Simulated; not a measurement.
# Rh5Sr2B4, r2SCAN with spin-orbit coupling: a self-consistent calculation at fixed positions

Program: an electronic-structure code (development build), plane waves with its own PAW datasets. The cell is strained, with displaced atoms. It was generated, and needn't be a real material.

## Input

Lengths are in Å, energies in eV and positions fractional. Keys for the starting density, mixing and convergence are left out.

```yaml
crystal:
  lattice:
    - [-5.707741, 0.001532, 0.000664]
    - [2.853174, 0.00098, 5.989314]
    - [2.852486, 5.155015, 0.001171]
  atoms:
    - { symbol: Rh, position: [0.259483, 0.517652, 0.492131] }
    - { symbol: Rh, position: [0.747546, 0.50457, 0.472983] }
    - { symbol: Rh, position: [0.006673, 0.021123, 0.484025] }
    - { symbol: Rh, position: [0.521878, 0.009442, 0.51873] }
    - { symbol: Rh, position: [0.513631, 0.018032, 0.999401] }
    - { symbol: Sr, position: [0.145937, 0.286255, 0.992933] }
    - { symbol: Sr, position: [0.871662, 0.731825, 0.010782] }
    - { symbol: B, position: [0.500637, 0.242102, 0.69114] }
    - { symbol: B, position: [0.799232, 0.264214, 0.352007] }
    - { symbol: B, position: [0.552489, 0.754463, 0.337129] }
    - { symbol: B, position: [0.216294, 0.735859, 0.686903] }
kpoints:
  mp_grid: { grid: [4, 3, 4], shift: [0.0, 0.0, 0.0] }
magnetization:
  noncollinear: true
  spin_orbit: true
scf:
  occupations: { method: cold, width: 0.0105 }
hamiltonian:
  pseudopotentials: { kind: paw_fr }
  xc: r2scan
basis:
  ecutwfc: 500
```

## Result

- Free energy: -39774.9351 eV per cell, -3615.9032 eV per atom (its zero depends on the PAW datasets)
- Energy extrapolated to zero smearing: -39774.9351 eV per cell
- Valence electrons: 117
- k-points at the start of the run: 26
- Spin: spinor wavefunctions, with every site's spin moment under 0.01 μB

Electrons near each atom are the smooth valence density's integral over a sphere (radii in Å: Rh 1.40, Sr 1.40, B 1.15). The spheres may overlap, only waves up to 11 Å⁻¹ are summed, and the values aren't ionic charges.

| Atom | Electrons |
|---|---|
| Rh 1 | 16.41 |
| Rh 2 | 16.50 |
| Rh 3 | 16.32 |
| Rh 4 | 16.45 |
| Rh 5 | 16.36 |
| Sr 6 | 8.06 |
| Sr 7 | 8.05 |
| B 8 | 2.77 |
| B 9 | 2.87 |
| B 10 | 2.73 |
| B 11 | 2.61 |

Long-wave Fourier components of the smooth valence density, as its integral over the cell times exp(-iG·r), in electrons:

| h k l | d, Å | Re | Im |
|---|---|---|---|
| 0 1 0 | 5.990 | 12.0 | -2.35 |
| 0 0 1 | 5.156 | -32.5 | -2.57 |
| 1 0 0 | 4.611 | -8.92 | 2.70 |
| 1 -1 0 | 4.609 | -8.97 | 2.10 |
| 1 -1 -1 | 4.609 | -5.41 | 0.81 |
| 1 0 -1 | 4.608 | -8.92 | 2.28 |
| 0 1 1 | 3.909 | 11.7 | 2.51 |
| 0 1 -1 | 3.906 | 9.98 | -3.69 |
| 1 1 0 | 3.120 | -15.1 | 3.17 |
| 1 -2 -1 | 3.119 | -19.8 | -2.04 |
| 1 1 -1 | 3.118 | -17.0 | 5.12 |
| 1 -2 0 | 3.118 | -16.0 | 0.20 |
| 0 2 0 | 2.995 | 38.4 | -8.60 |
| 1 0 1 | 2.860 | 0.27 | -3.27 |

This state isn't known to be the ground state.
